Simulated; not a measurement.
# KAg2S4Li, PBE: a self-consistent calculation at fixed positions

Program: an electronic-structure code (development build), plane waves with its own PAW datasets. The cell is a known structure type with other elements put in, at an estimated volume. It was generated, and needn't be a real material.

## Input

Lengths are in Å, energies in eV and positions fractional. Keys for the starting density, mixing and convergence are left out.

```yaml
crystal:
  lattice:
    - [-3.299435, 3.299435, 4.043077]
    - [3.299435, -3.299435, 4.043077]
    - [3.299435, 3.299435, -4.043077]
  atoms:
    - { symbol: K, position: [0.0, 0.0, 0.0] }
    - { symbol: Ag, position: [0.75, 0.25, 0.5] }
    - { symbol: Ag, position: [0.25, 0.75, 0.5] }
    - { symbol: S, position: [0.857, 0.459, 0.0] }
    - { symbol: S, position: [0.541, 0.541, 0.398] }
    - { symbol: S, position: [0.459, 0.857, 0.0] }
    - { symbol: S, position: [0.143, 0.143, 0.602] }
    - { symbol: Li, position: [0.5, 0.5, 0.0] }
kpoints:
  mp_grid: { grid: [4, 4, 4], shift: [0.0, 0.0, 0.0] }
magnetization:
  spin_polarized: false
scf:
  occupations: { method: fermi_dirac }
  lower_state_search: "off"
hamiltonian:
  pseudopotentials: { kind: paw }
  xc: pbe
basis:
  ecutwfc: 420
```

## Result

- Free energy: -20533.5659 eV per cell, -2566.6957 eV per atom (its zero depends on the PAW datasets)
- Energy extrapolated to zero smearing: -20533.4675 eV per cell
- Valence electrons: 74
- k-points at the start of the run: 13
- Spin: not polarised

Electrons near each atom are the smooth valence density's integral over a sphere (radii in Å: K 1.40, Ag 1.40, S 1.32, Li 1.40). The spheres may overlap, only waves up to 11 Å⁻¹ are summed, and the values aren't ionic charges.

| Atom | Electrons |
|---|---|
| K 1 | 7.88 |
| Ag 2 | 18.02 |
| Ag 3 | 18.02 |
| S 4 | 5.20 |
| S 5 | 5.20 |
| S 6 | 5.20 |
| S 7 | 5.20 |
| Li 8 | 3.40 |

Long-wave Fourier components of the smooth valence density, as its integral over the cell times exp(-iG·r), in electrons:

| h k l | d, Å | Re | Im |
|---|---|---|---|
| 0 1 0 | 5.112 | 1.54 | 0.00 |
| 0 1 -1 | 5.112 | 1.54 | 0.00 |
| 1 0 0 | 5.112 | 1.54 | 0.00 |
| 1 0 -1 | 5.112 | 1.54 | 0.00 |
| 0 0 1 | 4.666 | -20.5 | 0.00 |
| 1 -1 0 | 4.666 | -20.5 | 0.00 |
| 1 1 -1 | 4.043 | -27.5 | 0.00 |
| 1 -1 1 | 3.299 | 24.5 | 0.00 |
| 1 -1 -1 | 3.299 | 24.5 | 0.00 |
| 0 2 -1 | 3.056 | 32.0 | 8.87 |
| 1 1 0 | 3.056 | 32.0 | -8.87 |
| 1 1 -2 | 3.056 | 32.0 | -8.87 |
| 2 0 -1 | 3.056 | 32.0 | 8.87 |
| 0 1 1 | 2.772 | 4.03 | 4.20 |

This state isn't known to be the ground state.
